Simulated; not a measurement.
# Li, PBE: a self-consistent calculation at fixed positions

Program: an electronic-structure code (development build), plane waves with its own PAW datasets. The system is an isolated atom, molecule or cluster in a periodic box.

## Input

Lengths are in Å, energies in eV and positions fractional. Keys for the starting density, mixing and convergence are left out.

```yaml
crystal:
  lattice:
    - [10.202474, 0.0, 0.0]
    - [0.0, 11.236423, 0.0]
    - [0.0, 0.0, 8.49997]
  atoms:
    - { symbol: Li, position: [0.844551, 0.067775, 0.126589] }
kpoints:
  mp_grid: { grid: [1, 1, 1], shift: [0.0, 0.0, 0.0] }
magnetization:
  spin_polarized: false
scf:
  occupations: { method: fermi_dirac }
  lower_state_search: "off"
hamiltonian:
  pseudopotentials: { kind: paw }
  xc: pbe
basis:
  ecutwfc: 420
```

## Result

- Free energy: -202.9694 eV per cell, -202.9694 eV per atom (its zero depends on the PAW datasets)
- Energy extrapolated to zero smearing: -202.9001 eV per cell
- Valence electrons: 3
- k-points at the start of the run: 1
- Spin: not polarised

Electrons near each atom are the smooth valence density's integral over a sphere (radii in Å: Li 1.40). The spheres may overlap, only waves up to 11 Å⁻¹ are summed, and the values aren't ionic charges.

| Atom | Electrons |
|---|---|
| Li 1 | 2.20 |

Long-wave Fourier components of the smooth valence density, as its integral over the cell times exp(-iG·r), in electrons:

| h k l | d, Å | Re | Im |
|---|---|---|---|
| 0 1 0 | 11.236 | 2.50 | -1.13 |
| 1 0 0 | 10.203 | 1.51 | 2.23 |
| 0 0 1 | 8.500 | 1.80 | -1.83 |
| 1 1 0 | 7.553 | 2.14 | 1.32 |
| 1 -1 0 | 7.553 | 0.42 | 2.48 |
| 0 1 1 | 6.779 | 0.83 | -2.27 |
| 0 1 -1 | 6.779 | 2.25 | 0.87 |
| 1 0 1 | 6.530 | 2.35 | 0.43 |
| 1 0 -1 | 6.530 | -0.48 | 2.34 |
| 1 1 1 | 5.646 | 2.21 | -0.55 |
| 1 1 -1 | 5.646 | 0.51 | 2.22 |
| 1 -1 1 | 5.646 | 1.87 | 1.30 |
| 1 -1 -1 | 5.646 | -1.33 | 1.84 |
| 0 2 0 | 5.618 | 1.51 | -1.72 |

This state isn't known to be the ground state.
